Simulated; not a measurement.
# SeLu, r2SCAN: a self-consistent calculation at fixed positions

Program: an electronic-structure code (development build), plane waves with its own PAW datasets. The cell is a known structure type with other elements put in, at an estimated volume. It was generated, and needn't be a real material.

## Input

Lengths are in Å, energies in eV and positions fractional. Keys for the starting density, mixing and convergence are left out.

```yaml
crystal:
  lattice:
    - [0.0, 2.78545, 2.78545]
    - [2.78545, 0.0, 2.78545]
    - [2.78545, 2.78545, 0.0]
  atoms:
    - { symbol: Se, position: [0.5, 0.5, 0.5] }
    - { symbol: Lu, position: [0.0, 0.0, 0.0] }
kpoints:
  mp_grid: { grid: [6, 6, 6], shift: [0.0, 0.0, 0.0] }
magnetization:
  spin_polarized: false
scf:
  occupations: { method: fermi_dirac }
  lower_state_search: "off"
hamiltonian:
  pseudopotentials: { kind: paw }
  xc: r2scan
basis:
  ecutwfc: 500
```

## Result

- Free energy: -20225.3873 eV per cell, -10112.6936 eV per atom (its zero depends on the PAW datasets)
- Energy extrapolated to zero smearing: -20225.3777 eV per cell
- Valence electrons: 41
- k-points at the start of the run: 16
- Spin: not polarised

Electrons near each atom are the smooth valence density's integral over a sphere (radii in Å: Se 1.40, Lu 1.40). The spheres may overlap, only waves up to 11 Å⁻¹ are summed, and the values aren't ionic charges.

| Atom | Electrons |
|---|---|
| Se 1 | 15.32 |
| Lu 2 | 22.93 |

Long-wave Fourier components of the smooth valence density, as its integral over the cell times exp(-iG·r), in electrons:

| h k l | d, Å | Re | Im |
|---|---|---|---|
| 0 0 1 | 3.216 | 6.44 | 0.00 |
| 0 1 0 | 3.216 | 6.44 | 0.00 |
| 1 0 0 | 3.216 | 6.44 | 0.00 |
| 1 1 1 | 3.216 | 6.44 | 0.00 |
| 0 1 1 | 2.785 | 26.8 | 0.00 |
| 1 0 1 | 2.785 | 26.8 | 0.00 |
| 1 1 0 | 2.785 | 26.8 | 0.00 |
| 0 1 -1 | 1.970 | 20.0 | 0.00 |
| 1 0 -1 | 1.970 | 20.0 | 0.00 |
| 1 1 2 | 1.970 | 20.0 | 0.00 |
| 1 -1 0 | 1.970 | 20.0 | 0.00 |
| 1 2 1 | 1.970 | 20.0 | 0.00 |
| 2 1 1 | 1.970 | 20.0 | 0.00 |
| 0 1 2 | 1.680 | 3.83 | 0.00 |

This state isn't known to be the ground state.
